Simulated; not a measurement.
# Tl2Ga2Se4, a composed functional: a self-consistent calculation at fixed positions

Program: an electronic-structure code (development build), plane waves with its own PAW datasets. The cell is strained, with displaced atoms. It was generated, and needn't be a real material.

## Input

Lengths are in Å, energies in eV and positions fractional. Keys for the starting density, mixing and convergence are left out.

```yaml
crystal:
  lattice:
    - [-0.086821, -0.056865, 6.505732]
    - [4.064926, -4.149739, 3.23407]
    - [4.200386, 4.198379, -3.343025]
  atoms:
    - { symbol: Tl, position: [0.271078, 0.02108, 0.023171] }
    - { symbol: Tl, position: [0.714149, 0.992117, 0.998441] }
    - { symbol: Ga, position: [0.758035, 0.4726, 0.481282] }
    - { symbol: Ga, position: [0.205585, 0.49697, 0.52806] }
    - { symbol: Se, position: [0.66775, 0.515944, 0.810686] }
    - { symbol: Se, position: [0.228142, 0.226495, 0.570475] }
    - { symbol: Se, position: [0.352663, 0.480189, 0.16988] }
    - { symbol: Se, position: [0.851065, 0.778514, 0.50032] }
kpoints:
  mp_grid: { grid: [4, 3, 3], shift: [0.5, 0.0, 0.0] }
magnetization:
  spin_polarized: false
scf:
  occupations: { method: fermi_dirac }
  lower_state_search: "off"
hamiltonian:
  pseudopotentials: { kind: paw }
  xc: { exchange: rpbe, correlation: pbe }
basis:
  ecutwfc: 420
```

## Result

- Free energy: -52395.2778 eV per cell, -6549.4097 eV per atom (its zero depends on the PAW datasets)
- Energy extrapolated to zero smearing: -52395.2767 eV per cell
- Valence electrons: 116
- k-points at the start of the run: 18
- Spin: not polarised

Electrons near each atom are the smooth valence density's integral over a sphere (radii in Å: Tl 1.40, Ga 1.40, Se 1.40). The spheres may overlap, only waves up to 11 Å⁻¹ are summed, and the values aren't ionic charges.

| Atom | Electrons |
|---|---|
| Tl 1 | 11.18 |
| Tl 2 | 11.20 |
| Ga 3 | 12.17 |
| Ga 4 | 13.39 |
| Se 5 | 14.98 |
| Se 6 | 15.82 |
| Se 7 | 14.96 |
| Se 8 | 15.34 |

Long-wave Fourier components of the smooth valence density, as its integral over the cell times exp(-iG·r), in electrons:

| h k l | d, Å | Re | Im |
|---|---|---|---|
| 0 0 1 | 5.886 | -16.5 | 6.13 |
| 0 1 0 | 5.819 | -25.5 | -3.45 |
| 1 0 -1 | 5.177 | -10.3 | -2.59 |
| 1 1 -1 | 5.160 | 4.15 | 2.05 |
| 1 0 0 | 5.075 | -5.08 | -1.32 |
| 1 1 0 | 5.046 | -17.5 | 5.13 |
| 0 1 -1 | 4.145 | 20.9 | 1.52 |
| 0 1 1 | 4.131 | 25.8 | -1.98 |
| 1 0 -2 | 3.270 | 46.9 | 0.37 |
| 1 1 -2 | 3.269 | -43.0 | -0.54 |
| 2 1 -1 | 3.252 | 12.8 | -17.8 |
| 1 -1 -1 | 3.225 | -23.2 | 1.89 |
| 1 2 -1 | 3.213 | 27.1 | -3.80 |
| 1 -1 0 | 3.203 | 30.3 | -6.46 |

This state isn't known to be the ground state.
